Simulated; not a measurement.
# Ta2I4O2, BLYP: a self-consistent calculation at fixed positions

Program: an electronic-structure code (development build), plane waves with its own PAW datasets. The cell is disordered. It was generated, and needn't be a real material.

## Input

Lengths are in Å, energies in eV and positions fractional. Keys for the starting density, mixing and convergence are left out.

```yaml
crystal:
  lattice:
    - [5.126176, -0.353635, -0.254323]
    - [-1.324498, 7.063453, 0.682681]
    - [0.791438, -1.038313, 6.694983]
  atoms:
    - { symbol: Ta, position: [0.938754, 0.686939, 0.418032] }
    - { symbol: Ta, position: [0.502876, 0.954764, 0.695511] }
    - { symbol: I, position: [0.984381, 0.217477, 0.377505] }
    - { symbol: I, position: [0.469009, 0.674944, 0.087745] }
    - { symbol: I, position: [0.417064, 0.409984, 0.689674] }
    - { symbol: I, position: [0.887627, 0.412225, 0.976115] }
    - { symbol: O, position: [0.645003, 0.059043, 0.099716] }
    - { symbol: O, position: [0.359692, 0.22406, 0.039507] }
kpoints:
  mp_grid: { grid: [4, 3, 3], shift: [0.0, 0.0, 0.0] }
magnetization:
  spin_polarized: false
scf:
  occupations: { method: cold, width: 0.033 }
  lower_state_search: "off"
hamiltonian:
  pseudopotentials: { kind: paw }
  xc: blyp
basis:
  ecutwfc: 420
```

## Result

- Free energy: -51156.4118 eV per cell, -6394.5515 eV per atom (its zero depends on the PAW datasets)
- Energy extrapolated to zero smearing: -51156.4109 eV per cell
- Valence electrons: 106
- k-points at the start of the run: 19
- Spin: not polarised

Electrons near each atom are the smooth valence density's integral over a sphere (radii in Å: Ta 1.40, I 1.40, O 0.95). The spheres may overlap, only waves up to 11 Å⁻¹ are summed, and the values aren't ionic charges.

| Atom | Electrons |
|---|---|
| Ta 1 | 10.59 |
| Ta 2 | 10.51 |
| I 3 | 14.91 |
| I 4 | 14.97 |
| I 5 | 15.00 |
| I 6 | 14.99 |
| O 7 | 5.28 |
| O 8 | 5.28 |

Long-wave Fourier components of the smooth valence density, as the integral over the cell of the density times exp(-iG·r), in electrons:

| h k l | d, Å | Re | Im |
|---|---|---|---|
| 0 1 0 | 6.968 | -16.8 | -11.8 |
| 0 0 1 | 6.788 | 8.20 | -1.97 |
| 0 1 -1 | 5.015 | -13.7 | 3.91 |
| 1 0 0 | 4.966 | -8.70 | 4.64 |
| 0 1 1 | 4.723 | -5.13 | -3.83 |
| 1 -1 0 | 4.628 | -4.69 | 15.5 |
| 1 0 1 | 4.128 | -8.72 | -16.2 |
| 1 -1 1 | 4.007 | -2.53 | 5.76 |
| 1 0 -1 | 3.898 | -21.9 | 23.1 |
| 1 -1 -1 | 3.664 | -20.8 | 2.73 |
| 1 1 0 | 3.637 | -6.07 | -10.5 |
| 0 2 0 | 3.484 | -7.15 | 0.66 |
| 0 0 2 | 3.394 | 11.9 | -8.52 |
| 1 -2 0 | 3.262 | -14.0 | 7.90 |

This state isn't known to be the ground state.
